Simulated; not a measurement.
# TmB2Ni3, HSE06: a self-consistent calculation at fixed positions

Program: an electronic-structure code (development build), plane waves with its own PAW datasets. The cell is a known structure type with other elements put in, at an estimated volume. It was generated, and needn't be a real material.

## Input

Lengths are in Å, energies in eV and positions fractional. Keys for the starting density, mixing and convergence are left out.

```yaml
crystal:
  lattice:
    - [2.504315, 4.337597, 0.0]
    - [-2.504315, 4.337597, 0.0]
    - [0.0, 0.0, 3.029664]
  atoms:
    - { symbol: Tm, position: [0.0, 0.0, 0.0] }
    - { symbol: B, position: [0.3333, 0.3334, 0.0] }
    - { symbol: B, position: [0.6666, 0.6667, 0.0] }
    - { symbol: Ni, position: [0.5, 0.5, 0.5] }
    - { symbol: Ni, position: [0.5, 0.0, 0.5] }
    - { symbol: Ni, position: [0.0, 0.5, 0.5] }
kpoints:
  mp_grid: { grid: [3, 3, 4], shift: [0, 0, 0] }
magnetization:
  spin_polarized: false
scf:
  occupations: { method: gaussian, width: 0.1254 }
hamiltonian:
  pseudopotentials: { kind: paw }
  xc: hse06
basis:
  ecutwfc: 420
```

## Result

The hybrid ran on the mesh above. Its free energy and density were then corrected to a 4×4×6 mesh, by adding the change that a PBE run showed between the two meshes.

- Free energy: -30736.0809 eV per cell, -5122.6802 eV per atom (its zero depends on the PAW datasets)
- Valence electrons: 83
- k-points at the start of the run: 12
- Spin: not polarised

Electrons near each atom are the smooth valence density's integral over a sphere (radii in Å: Tm 1.40, B 1.15, Ni 1.38). The spheres may overlap, only waves up to 11 Å⁻¹ are summed, and the values aren't ionic charges.

| Atom | Electrons |
|---|---|
| Tm 1 | 20.81 |
| B 2 | 2.89 |
| B 3 | 2.89 |
| Ni 4 | 18.34 |
| Ni 5 | 18.33 |
| Ni 6 | 18.33 |

Long-wave Fourier components of the smooth valence density, as its integral over the cell times exp(-iG·r), in electrons:

| h k l | d, Å | Re | Im |
|---|---|---|---|
| 0 1 0 | 4.338 | 0.90 | 0.00 |
| 1 0 0 | 4.338 | 0.90 | 0.00 |
| 1 1 0 | 4.338 | 0.90 | 0.00 |
| 0 0 1 | 3.030 | -22.6 | 0.00 |
| 1 -1 0 | 2.504 | 3.33 | 0.00 |
| 1 2 0 | 2.504 | 3.32 | 0.00 |
| 2 1 0 | 2.504 | 3.32 | 0.00 |
| 0 1 1 | 2.484 | 25.2 | 0.00 |
| 0 1 -1 | 2.484 | 25.2 | 0.00 |
| 1 0 1 | 2.484 | 25.2 | 0.00 |
| 1 0 -1 | 2.484 | 25.2 | 0.00 |
| 1 1 1 | 2.484 | 25.2 | 0.00 |
| 1 1 -1 | 2.484 | 25.2 | 0.00 |
| 0 2 0 | 2.169 | 45.3 | 0.00 |

This state isn't known to be the ground state.
